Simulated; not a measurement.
# CuO6TeBa2, r2SCAN: a self-consistent calculation at fixed positions

Program: an electronic-structure code (development build), plane waves with its own PAW datasets. The cell matches entry 1521262 of the Crystallography Open Database, at 1.012 times its volume per atom.

## Input

Lengths are in Å, energies in eV and positions fractional. Keys for the starting density, mixing and convergence are left out.

```yaml
crystal:
  lattice:
    - [0.0, 5.613305, 0.0]
    - [5.613305, 0.0, 0.0]
    - [2.806653, 2.806653, -4.339083]
  atoms:
    - { symbol: Cu, position: [0.0, 0.0, 0.0] }
    - { symbol: O, position: [0.244, 0.263, 0.0] }
    - { symbol: O, position: [0.263, 0.756, 0.0] }
    - { symbol: O, position: [0.756, 0.737, 0.0] }
    - { symbol: O, position: [0.737, 0.244, 0.0] }
    - { symbol: Te, position: [0.5, 0.5, 0.0] }
    - { symbol: O, position: [0.281, 0.281, 0.438] }
    - { symbol: O, position: [0.719, 0.719, 0.562] }
    - { symbol: Ba, position: [0.75, 0.25, 0.5] }
    - { symbol: Ba, position: [0.25, 0.75, 0.5] }
kpoints:
  mp_grid: { grid: [4, 4, 4], shift: [0.0, 0.0, 0.5] }
magnetization:
  spin_polarized: false
scf:
  occupations: { method: fermi_dirac, width: 0.1173 }
  lower_state_search: "off"
hamiltonian:
  pseudopotentials: { kind: paw }
  xc: r2scan
basis:
  ecutwfc: 500
```

## Result

- Free energy: -28970.6272 eV per cell, -2897.0627 eV per atom (its zero depends on the PAW datasets)
- Energy extrapolated to zero smearing: -28970.5687 eV per cell
- Valence electrons: 91
- k-points at the start of the run: 12
- Spin: not polarised

Electrons near each atom are the smooth valence density's integral over a sphere (radii in Å: Cu 1.40, O 0.95, Te 1.40, Ba 1.40). The spheres may overlap, only waves up to 11 Å⁻¹ are summed, and the values aren't ionic charges.

| Atom | Electrons |
|---|---|
| Cu 1 | 18.62 |
| O 2 | 5.75 |
| O 3 | 5.75 |
| O 4 | 5.75 |
| O 5 | 5.75 |
| Te 6 | 15.24 |
| O 7 | 5.77 |
| O 8 | 5.77 |
| Ba 9 | 7.39 |
| Ba 10 | 7.39 |

Long-wave Fourier components of the smooth valence density, as its integral over the cell times exp(-iG·r), in electrons:

| h k l | d, Å | Re | Im |
|---|---|---|---|
| 0 1 0 | 4.713 | 1.95 | 0.00 |
| 0 1 1 | 4.713 | 1.95 | 0.00 |
| 1 0 0 | 4.713 | 1.95 | 0.00 |
| 1 0 1 | 4.713 | 1.95 | 0.00 |
| 0 0 1 | 4.339 | 28.0 | 0.00 |
| 1 1 1 | 3.969 | 26.9 | 0.00 |
| 1 -1 0 | 3.969 | 26.9 | 0.00 |
| 1 1 0 | 2.929 | 21.4 | 0.00 |
| 1 1 2 | 2.929 | 21.4 | 0.00 |
| 1 -1 1 | 2.929 | 21.4 | 0.00 |
| 1 -1 -1 | 2.929 | 21.4 | 0.00 |
| 0 2 1 | 2.807 | 20.1 | 0.00 |
| 2 0 1 | 2.807 | 20.1 | 0.00 |
| 0 1 2 | 2.571 | 9.58 | 0.00 |

This state isn't known to be the ground state.
